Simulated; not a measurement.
# Pt6Ba2Te2, r2SCAN: a self-consistent calculation at fixed positions

Program: an electronic-structure code (development build), plane waves with its own PAW datasets. The cell is a known structure type with other elements put in, at an estimated volume. It was generated, and needn't be a real material.

## Input

Lengths are in Å, energies in eV and positions fractional. Keys for the starting density, mixing and convergence are left out.

```yaml
crystal:
  lattice:
    - [3.276537, 5.675127, 0.0]
    - [-3.276537, 5.675127, 0.0]
    - [0.0, 0.0, 5.650415]
  atoms:
    - { symbol: Pt, position: [0.83333, 0.83333, 0.25] }
    - { symbol: Pt, position: [0.16667, 0.66666, 0.75] }
    - { symbol: Pt, position: [0.33334, 0.83333, 0.25] }
    - { symbol: Pt, position: [0.16667, 0.16667, 0.75] }
    - { symbol: Pt, position: [0.83333, 0.33334, 0.25] }
    - { symbol: Pt, position: [0.66666, 0.16667, 0.75] }
    - { symbol: Ba, position: [0.3333, 0.3334, 0.25] }
    - { symbol: Ba, position: [0.6666, 0.6667, 0.75] }
    - { symbol: Te, position: [0.0, 0.0, 0.0] }
    - { symbol: Te, position: [0.0, 0.0, 0.5] }
kpoints:
  mp_grid: { grid: [3, 3, 3], shift: [0.0, 0.0, 0.0] }
magnetization:
  spin_polarized: false
scf:
  occupations: { method: fermi_dirac, width: 0.113 }
  lower_state_search: "off"
hamiltonian:
  pseudopotentials: { kind: paw }
  xc: r2scan
basis:
  ecutwfc: 500
```

## Result

- Free energy: -101135.5053 eV per cell, -10113.5505 eV per atom (its zero depends on the PAW datasets)
- Energy extrapolated to zero smearing: -101135.4408 eV per cell
- Valence electrons: 160
- k-points at the start of the run: 8
- Spin: not polarised

Electrons near each atom are the smooth valence density's integral over a sphere (radii in Å: Pt 1.40, Ba 1.40, Te 1.40). The spheres may overlap, only waves up to 11 Å⁻¹ are summed, and the values aren't ionic charges.

| Atom | Electrons |
|---|---|
| Pt 1 | 17.37 |
| Pt 2 | 17.37 |
| Pt 3 | 17.37 |
| Pt 4 | 17.37 |
| Pt 5 | 17.37 |
| Pt 6 | 17.37 |
| Ba 7 | 7.43 |
| Ba 8 | 7.43 |
| Te 9 | 15.41 |
| Te 10 | 15.41 |

Long-wave Fourier components of the smooth valence density, as its integral over the cell times exp(-iG·r), in electrons:

| h k l | d, Å | Re | Im |
|---|---|---|---|
| 0 1 0 | 5.675 | 35.2 | 0.00 |
| 1 0 0 | 5.675 | 35.2 | 0.00 |
| 1 1 0 | 5.675 | 35.2 | 0.00 |
| 0 1 1 | 4.004 | 14.2 | 0.00 |
| 0 1 -1 | 4.004 | -14.2 | 0.00 |
| 1 0 1 | 4.004 | 14.2 | 0.00 |
| 1 0 -1 | 4.004 | -14.2 | 0.00 |
| 1 1 1 | 4.004 | -14.2 | 0.00 |
| 1 1 -1 | 4.004 | 14.2 | 0.00 |
| 1 -1 0 | 3.276 | 4.23 | 0.00 |
| 1 2 0 | 3.276 | 4.23 | 0.00 |
| 2 1 0 | 3.276 | 4.23 | 0.00 |
| 0 2 0 | 2.838 | -16.3 | 0.00 |
| 2 0 0 | 2.838 | -16.3 | 0.00 |

This state isn't known to be the ground state.
